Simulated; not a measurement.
# Tm2Cs2Se6Zn2, PBE: a self-consistent calculation at fixed positions

Program: an electronic-structure code (development build), plane waves with its own PAW datasets. The cell is strained, with displaced atoms. It was generated, and needn't be a real material.

## Input

Lengths are in Å, energies in eV and positions fractional. Keys for the starting density, mixing and convergence are left out.

```yaml
crystal:
  lattice:
    - [4.129378, 0.00288, 0.021422]
    - [2.059136, -7.903994, 0.026806]
    - [-0.056468, 0.022004, -10.890538]
  atoms:
    - { symbol: Tm, position: [0.967135, 0.023586, 0.994842] }
    - { symbol: Tm, position: [0.015011, 0.996536, 0.501812] }
    - { symbol: Cs, position: [0.778614, 0.498283, 0.755728] }
    - { symbol: Cs, position: [0.230422, 0.482385, 0.247965] }
    - { symbol: Se, position: [0.367483, 0.234278, 0.942979] }
    - { symbol: Se, position: [0.639551, 0.767334, 0.442652] }
    - { symbol: Se, position: [0.645093, 0.778159, 0.056927] }
    - { symbol: Se, position: [0.381646, 0.251207, 0.562394] }
    - { symbol: Se, position: [0.008308, 0.888951, 0.754412] }
    - { symbol: Se, position: [0.950003, 0.120167, 0.240116] }
    - { symbol: Zn, position: [0.418614, 0.07165, 0.749488] }
    - { symbol: Zn, position: [0.552566, 0.929603, 0.248477] }
kpoints:
  mp_grid: { grid: [5, 3, 2], shift: [0.5, 0.5, 0.5] }
magnetization:
  spin_polarized: false
scf:
  occupations: { method: fermi_dirac }
  lower_state_search: "off"
hamiltonian:
  pseudopotentials: { kind: paw }
  xc: pbe
basis:
  ecutwfc: 420
```

## Result

- Free energy: -76631.8973 eV per cell, -6385.9914 eV per atom (its zero depends on the PAW datasets)
- Energy extrapolated to zero smearing: -76631.4509 eV per cell
- Valence electrons: 184
- k-points at the start of the run: 15
- Spin: not polarised

Electrons near each atom are the smooth valence density's integral over a sphere (radii in Å: Tm 1.40, Cs 1.40, Se 1.40, Zn 1.40). The spheres may overlap, only waves up to 11 Å⁻¹ are summed, and the values aren't ionic charges.

| Atom | Electrons |
|---|---|
| Tm 1 | 20.90 |
| Tm 2 | 20.78 |
| Cs 3 | 6.68 |
| Cs 4 | 6.68 |
| Se 5 | 15.15 |
| Se 6 | 15.07 |
| Se 7 | 15.05 |
| Se 8 | 15.03 |
| Se 9 | 15.11 |
| Se 10 | 15.11 |
| Zn 11 | 11.32 |
| Zn 12 | 11.31 |

Long-wave Fourier components of the smooth valence density, as its integral over the cell times exp(-iG·r), in electrons:

| h k l | d, Å | Re | Im |
|---|---|---|---|
| 0 0 1 | 10.890 | 2.05 | 1.45 |
| 0 1 0 | 7.905 | 76.1 | -4.57 |
| 0 1 -1 | 6.410 | -7.46 | -4.39 |
| 0 1 1 | 6.385 | 13.2 | -3.63 |
| 0 0 2 | 5.445 | 20.4 | -0.77 |
| 0 1 -2 | 4.493 | 16.1 | -0.70 |
| 0 1 2 | 4.476 | 11.6 | -0.69 |
| 1 0 0 | 3.997 | 10.5 | 5.48 |
| 1 1 0 | 3.994 | -4.01 | 4.39 |
| 0 2 0 | 3.953 | 9.59 | 1.20 |
| 1 1 -1 | 3.763 | 14.0 | 1.01 |
| 1 0 -1 | 3.763 | -15.0 | 3.71 |
| 1 0 1 | 3.741 | 18.3 | 6.36 |
| 1 1 1 | 3.736 | -16.6 | 2.07 |

This state isn't known to be the ground state.
